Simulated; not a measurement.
# Nb2MnBa3O9, r2SCAN: a self-consistent calculation at fixed positions

Program: an electronic-structure code (development build), plane waves with its own PAW datasets. The cell is strained, with displaced atoms. It was generated, and needn't be a real material.

## Input

Lengths are in Å, energies in eV and positions fractional. Keys for the starting density, mixing and convergence are left out.

```yaml
crystal:
  lattice:
    - [2.811062, 4.962315, 0.150469]
    - [-2.869244, 4.995912, 0.184942]
    - [-0.042368, 0.238, 7.280368]
  atoms:
    - { symbol: Nb, position: [0.31671, 0.332865, 0.182303] }
    - { symbol: Nb, position: [0.67508, 0.665168, 0.81862] }
    - { symbol: Mn, position: [0.013033, 0.99599, 0.495465] }
    - { symbol: Ba, position: [0.998898, 0.005235, 0.01094] }
    - { symbol: Ba, position: [0.339584, 0.322491, 0.6534] }
    - { symbol: Ba, position: [0.655429, 0.678373, 0.334933] }
    - { symbol: O, position: [0.508206, 0.505604, 0.000961] }
    - { symbol: O, position: [0.004852, 0.499136, 0.990151] }
    - { symbol: O, position: [0.494845, 0.991422, 0.001371] }
    - { symbol: O, position: [0.165604, 0.172059, 0.317558] }
    - { symbol: O, position: [0.65338, 0.162636, 0.321612] }
    - { symbol: O, position: [0.182205, 0.648082, 0.320028] }
    - { symbol: O, position: [0.338307, 0.822565, 0.680517] }
    - { symbol: O, position: [0.818382, 0.833996, 0.685731] }
    - { symbol: O, position: [0.817902, 0.350966, 0.684021] }
kpoints:
  mp_grid: { grid: [4, 4, 3], shift: [0.0, 0.5, 0.0] }
magnetization:
  spin_polarized: false
scf:
  occupations: { method: fermi_dirac }
  lower_state_search: "off"
hamiltonian:
  pseudopotentials: { kind: paw }
  xc: r2scan
basis:
  ecutwfc: 500
```

## Result

- Free energy: -36060.6307 eV per cell, -2404.0420 eV per atom (its zero depends on the PAW datasets)
- Energy extrapolated to zero smearing: -36060.5224 eV per cell
- Valence electrons: 125
- k-points at the start of the run: 24
- Spin: not polarised

Electrons near each atom are the smooth valence density's integral over a sphere (radii in Å: Nb 1.40, Mn 1.40, Ba 1.40, O 0.95). The spheres may overlap, only waves up to 11 Å⁻¹ are summed, and the values aren't ionic charges.

| Atom | Electrons |
|---|---|
| Nb 1 | 12.22 |
| Nb 2 | 12.43 |
| Mn 3 | 14.37 |
| Ba 4 | 7.41 |
| Ba 5 | 7.39 |
| Ba 6 | 7.39 |
| O 7 | 5.76 |
| O 8 | 5.76 |
| O 9 | 5.73 |
| O 10 | 5.86 |
| O 11 | 5.74 |
| O 12 | 5.76 |
| O 13 | 5.74 |
| O 14 | 5.84 |
| O 15 | 5.76 |

Long-wave Fourier components of the smooth valence density, as its integral over the cell times exp(-iG·r), in electrons:

| h k l | d, Å | Re | Im |
|---|---|---|---|
| 0 0 1 | 7.268 | -2.09 | -0.82 |
| 1 1 0 | 4.971 | 0.65 | -1.94 |
| 0 1 0 | 4.956 | 2.41 | 0.67 |
| 1 0 0 | 4.908 | 1.79 | -1.26 |
| 1 1 1 | 4.236 | -0.75 | -1.05 |
| 0 1 1 | 4.179 | -29.1 | -1.01 |
| 1 0 1 | 4.111 | -29.0 | 0.76 |
| 1 0 -1 | 4.025 | 2.74 | 1.94 |
| 0 1 -1 | 4.015 | -0.13 | 1.50 |
| 1 1 -1 | 3.982 | -28.6 | -0.62 |
| 0 0 2 | 3.634 | -2.82 | 0.62 |
| 1 1 2 | 3.031 | 20.5 | -1.08 |
| 0 1 2 | 2.992 | 4.93 | -0.20 |
| 1 0 2 | 2.953 | 4.42 | -0.53 |

This state isn't known to be the ground state.
